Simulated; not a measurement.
# Sn2I8, r2SCAN: a self-consistent calculation at fixed positions

Program: an electronic-structure code (development build), plane waves with its own PAW datasets. The cell is a slab in vacuum. It was generated, and needn't be a real material.

## Input

Lengths are in Å, energies in eV and positions fractional. Keys for the starting density, mixing and convergence are left out.

```yaml
crystal:
  lattice:
    - [5.893427, 0.0, 0.0]
    - [-0.036607, -5.859403, 0.0]
    - [0.0, 0.0, 26.01084116]
  atoms:
    - { symbol: Sn, position: [0.016147, 0.966186, 0.39761836] }
    - { symbol: Sn, position: [0.016997, 0.989708, 0.62928909] }
    - { symbol: I, position: [0.21131, 0.252573, 0.46832491] }
    - { symbol: I, position: [0.292905, 0.212774, 0.66719217] }
    - { symbol: I, position: [0.754557, 0.221167, 0.32718353] }
    - { symbol: I, position: [0.75889, 0.202118, 0.57391129] }
    - { symbol: I, position: [0.234015, 0.743195, 0.32678682] }
    - { symbol: I, position: [0.294296, 0.74547, 0.57463735] }
    - { symbol: I, position: [0.71647, 0.761048, 0.44357316] }
    - { symbol: I, position: [0.750118, 0.709305, 0.67321318] }
kpoints:
  mp_grid: { grid: [3, 3, 1], shift: [0.5, 0.5, 0.0] }
magnetization:
  spin_polarized: false
scf:
  occupations: { method: fermi_dirac }
  lower_state_search: "off"
hamiltonian:
  pseudopotentials: { kind: paw }
  xc: r2scan
efield:
  axis: 3
  dipole_correction: true
  amplitude: -0.178
basis:
  ecutwfc: 500
```

## Result

- Free energy: -72302.1619 eV per cell, -7230.2162 eV per atom (its zero depends on the PAW datasets)
- Energy extrapolated to zero smearing: -72302.1616 eV per cell
- Valence electrons: 164
- k-points at the start of the run: 5
- Spin: not polarised

Electrons near each atom are the smooth valence density's integral over a sphere (radii in Å: Sn 1.40, I 1.40). The spheres may overlap, only waves up to 11 Å⁻¹ are summed, and the values aren't ionic charges.

| Atom | Electrons |
|---|---|
| Sn 1 | 12.32 |
| Sn 2 | 12.77 |
| I 3 | 15.08 |
| I 4 | 15.33 |
| I 5 | 15.07 |
| I 6 | 15.23 |
| I 7 | 15.09 |
| I 8 | 15.17 |
| I 9 | 15.19 |
| I 10 | 15.18 |

Long-wave Fourier components of the smooth valence density, as its integral over the cell times exp(-iG·r), in electrons:

| h k l | d, Å | Re | Im |
|---|---|---|---|
| 0 0 1 | 26.011 | -115 | 7.46 |
| 0 0 2 | 13.005 | 13.9 | -10.5 |
| 0 0 3 | 8.670 | 51.0 | 6.42 |
| 0 0 4 | 6.503 | -41.4 | 3.60 |
| 1 0 0 | 5.893 | 18.7 | -1.07 |
| 0 1 0 | 5.859 | 29.5 | 3.94 |
| 1 0 1 | 5.748 | -12.3 | -2.68 |
| 1 0 -1 | 5.748 | -15.5 | 6.47 |
| 0 1 1 | 5.716 | -19.5 | -0.98 |
| 0 1 -1 | 5.716 | -24.6 | -2.83 |
| 1 0 2 | 5.368 | -1.35 | 2.90 |
| 1 0 -2 | 5.368 | 6.22 | -9.32 |
| 0 1 2 | 5.342 | -0.74 | -3.96 |
| 0 1 -2 | 5.342 | 9.80 | -0.98 |

This state isn't known to be the ground state.
